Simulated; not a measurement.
# MnVF6, PBE: a self-consistent calculation at fixed positions

Program: an electronic-structure code (development build), plane waves with its own PAW datasets. The cell is a known structure type with other elements put in, then strained and with its atoms displaced. It was generated, and needn't be a real material.

## Input

Lengths are in Å, energies in eV and positions fractional. Keys for the starting density, mixing and convergence are left out.

```yaml
crystal:
  lattice:
    - [5.262366, -0.03099, -0.017312]
    - [-2.658021, 4.647083, -0.032073]
    - [0.002462, -3.12964, 4.702858]
  atoms:
    - { symbol: Mn, position: [0.508771, 0.026901, 0.534725] }
    - { symbol: V, position: [0.025813, 0.018207, 0.00403] }
    - { symbol: F, position: [0.359288, 0.518056, 0.243733] }
    - { symbol: F, position: [0.785371, 0.068839, 0.23086] }
    - { symbol: F, position: [0.127336, 0.925187, 0.227985] }
    - { symbol: F, position: [0.656457, 0.480099, 0.746043] }
    - { symbol: F, position: [0.225081, 0.877521, 0.718918] }
    - { symbol: F, position: [0.859939, 0.117279, 0.806424] }
kpoints:
  mp_grid: { grid: [4, 5, 4], shift: [0.5, 0.5, 0.0] }
magnetization:
  spin_polarized: false
scf:
  occupations: { method: fermi_dirac }
  lower_state_search: "off"
hamiltonian:
  pseudopotentials: { kind: paw }
  xc: pbe
basis:
  ecutwfc: 420
```

## Result

- Free energy: -11662.7012 eV per cell, -1457.8376 eV per atom (its zero depends on the PAW datasets)
- Energy extrapolated to zero smearing: -11662.5180 eV per cell
- Valence electrons: 70
- k-points at the start of the run: 40
- Spin: not polarised

Electrons near each atom are the smooth valence density's integral over a sphere (radii in Å: Mn 1.40, V 1.40, F 0.96). The spheres may overlap, only waves up to 11 Å⁻¹ are summed, and the values aren't ionic charges.

| Atom | Electrons |
|---|---|
| Mn 1 | 14.75 |
| V 2 | 13.52 |
| F 3 | 6.68 |
| F 4 | 6.71 |
| F 5 | 6.74 |
| F 6 | 6.73 |
| F 7 | 6.72 |
| F 8 | 6.72 |

Long-wave Fourier components of the smooth valence density, as its integral over the cell times exp(-iG·r), in electrons:

| h k l | d, Å | Re | Im |
|---|---|---|---|
| 0 0 1 | 4.675 | 0.83 | 1.98 |
| 0 1 -1 | 4.421 | -1.46 | -1.27 |
| 1 -1 0 | 4.366 | 0.74 | -0.86 |
| 1 0 0 | 4.311 | 0.94 | -0.28 |
| 1 -1 1 | 3.851 | 31.4 | -3.36 |
| 1 0 -1 | 3.844 | 29.1 | 3.70 |
| 0 1 0 | 3.833 | 28.2 | -2.75 |
| 0 1 -2 | 2.820 | 8.28 | 2.06 |
| 1 -1 -1 | 2.784 | 9.06 | 10.1 |
| 1 0 1 | 2.758 | 12.8 | -2.31 |
| 1 -2 1 | 2.676 | 3.48 | -1.96 |
| 1 1 -1 | 2.649 | 6.78 | -1.12 |
| 2 -1 0 | 2.631 | 4.77 | -0.49 |
| 1 0 -2 | 2.404 | 1.10 | -4.92 |

This state isn't known to be the ground state.
